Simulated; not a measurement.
# Cs2Ni2Cl6, HSE06: a self-consistent calculation at fixed positions

Program: an electronic-structure code (development build), plane waves with its own PAW datasets. The cell is a known structure type with other elements put in, at an estimated volume. It was generated, and needn't be a real material.

## Input

Lengths are in Å, energies in eV and positions fractional. Keys for the starting density, mixing and convergence are left out.

```yaml
crystal:
  lattice:
    - [7.183832, 0.0, 0.0]
    - [-3.591916, 6.221383, 0.0]
    - [0.0, 0.0, 5.99584]
  atoms:
    - { symbol: Cs, position: [0.3333, 0.6667, 0.75] }
    - { symbol: Cs, position: [0.6666, 0.3333, 0.25] }
    - { symbol: Ni, position: [0.0, 0.0, 0.0] }
    - { symbol: Ni, position: [0.0, 0.0, 0.5] }
    - { symbol: Cl, position: [0.15752, 0.31504, 0.25] }
    - { symbol: Cl, position: [0.84248, 0.15752, 0.75] }
    - { symbol: Cl, position: [0.68496, 0.84248, 0.25] }
    - { symbol: Cl, position: [0.84248, 0.68496, 0.75] }
    - { symbol: Cl, position: [0.15752, 0.84248, 0.25] }
    - { symbol: Cl, position: [0.31504, 0.15752, 0.75] }
kpoints:
  mp_grid: { grid: [2, 2, 2], shift: [0, 0, 0] }
magnetization:
  spin_polarized: false
scf:
  occupations: { method: fermi_dirac }
hamiltonian:
  pseudopotentials: { kind: paw }
  xc: hse06
basis:
  ecutwfc: 420
```

## Result

The hybrid ran on the mesh above. Its free energy and density were then corrected to a 3×3×3 mesh, by adding the change that a PBE run showed between the two meshes.

- Free energy: -29518.3960 eV per cell, -2951.8396 eV per atom (its zero depends on the PAW datasets)
- Valence electrons: 96
- k-points at the start of the run: 6
- Spin: not polarised

Electrons near each atom are the smooth valence density's integral over a sphere (radii in Å: Cs 1.40, Ni 1.38, Cl 1.28). The spheres may overlap, only waves up to 11 Å⁻¹ are summed, and the values aren't ionic charges.

| Atom | Electrons |
|---|---|
| Cs 1 | 6.70 |
| Cs 2 | 6.70 |
| Ni 3 | 17.25 |
| Ni 4 | 17.25 |
| Cl 5 | 6.22 |
| Cl 6 | 6.22 |
| Cl 7 | 6.22 |
| Cl 8 | 6.22 |
| Cl 9 | 6.22 |
| Cl 10 | 6.22 |

Long-wave Fourier components of the smooth valence density, as its integral over the cell times exp(-iG·r), in electrons:

| h k l | d, Å | Re | Im |
|---|---|---|---|
| 0 1 0 | 6.221 | 34.9 | 0.00 |
| 1 0 0 | 6.221 | 34.9 | 0.00 |
| 1 -1 0 | 6.221 | 34.9 | 0.00 |
| 0 1 1 | 4.317 | -1.18 | 0.00 |
| 0 1 -1 | 4.317 | 1.18 | 0.00 |
| 1 0 1 | 4.317 | 1.18 | 0.00 |
| 1 0 -1 | 4.317 | -1.18 | 0.00 |
| 1 -1 1 | 4.317 | -1.18 | 0.00 |
| 1 -1 -1 | 4.317 | 1.18 | 0.00 |
| 1 1 0 | 3.592 | 28.6 | 0.00 |
| 1 -2 0 | 3.592 | 28.6 | 0.00 |
| 2 -1 0 | 3.592 | 28.6 | 0.01 |
| 0 2 0 | 3.111 | 13.3 | 0.00 |
| 2 0 0 | 3.111 | 13.3 | 0.00 |

This state isn't known to be the ground state.
